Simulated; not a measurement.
# F3Mo, a composed functional: a self-consistent calculation at fixed positions

Program: an electronic-structure code (development build), plane waves with its own PAW datasets. The cell is strained, with displaced atoms. It was generated, and needn't be a real material.

## Input

Lengths are in Å, energies in eV and positions fractional. Keys for the starting density, mixing and convergence are left out.

```yaml
crystal:
  lattice:
    - [3.89092, 0.000666, 0.004105]
    - [0.000666, 3.867471, 0.026101]
    - [0.004105, 0.026101, 3.901719]
  atoms:
    - { symbol: F, position: [0.493204, 0.98761, 0.999358] }
    - { symbol: F, position: [0.993311, 0.49389, 0.995515] }
    - { symbol: F, position: [0.986382, 0.0123, 0.506373] }
    - { symbol: Mo, position: [0.013963, 0.008875, 0.004918] }
kpoints:
  mp_grid: { grid: [3, 3, 3], shift: [0, 0, 0] }
magnetization:
  spin_polarized: false
scf:
  occupations: { method: fermi_dirac }
hamiltonian:
  pseudopotentials: { kind: paw }
  xc:
    exchange: pbe
    correlation: pbe
    exx: { coeff: 0.172, omega: 0.207 }
basis:
  ecutwfc: 420
```

## Result

The hybrid ran on the mesh above. Its free energy and density were then corrected to a 5×5×5 mesh, by adding the change that a PBE run showed between the two meshes.

- Free energy: -7380.8855 eV per cell, -1845.2214 eV per atom (its zero depends on the PAW datasets)
- Valence electrons: 35
- k-points at the start of the run: 14
- Spin: not polarised

Electrons near each atom are the smooth valence density's integral over a sphere (radii in Å: F 0.96, Mo 1.40). The spheres may overlap, only waves up to 11 Å⁻¹ are summed, and the values aren't ionic charges.

| Atom | Electrons |
|---|---|
| F 1 | 6.85 |
| F 2 | 6.85 |
| F 3 | 6.84 |
| Mo 4 | 13.53 |

Long-wave Fourier components of the smooth valence density, as the integral over the cell of the density times exp(-iG·r), in electrons:

| h k l | d, Å | Re | Im |
|---|---|---|---|
| 0 0 1 | 3.901 | 15.5 | 0.15 |
| 1 0 0 | 3.891 | 15.5 | -0.30 |
| 0 1 0 | 3.867 | 15.4 | -0.75 |
| 0 1 1 | 2.765 | 1.82 | 0.08 |
| 1 0 1 | 2.758 | 1.75 | -0.96 |
| 1 0 -1 | 2.752 | 1.83 | -1.19 |
| 1 1 0 | 2.743 | 1.76 | -2.01 |
| 1 -1 0 | 2.742 | 1.72 | 0.78 |
| 0 1 -1 | 2.728 | 1.73 | 0.35 |
| 1 1 1 | 2.256 | -8.05 | -1.86 |
| 1 -1 -1 | 2.252 | -7.92 | -0.63 |
| 1 -1 1 | 2.235 | -7.95 | -0.89 |
| 1 1 -1 | 2.232 | -7.98 | -1.58 |
| 0 0 2 | 1.951 | 15.8 | -0.33 |

This state isn't known to be the ground state.
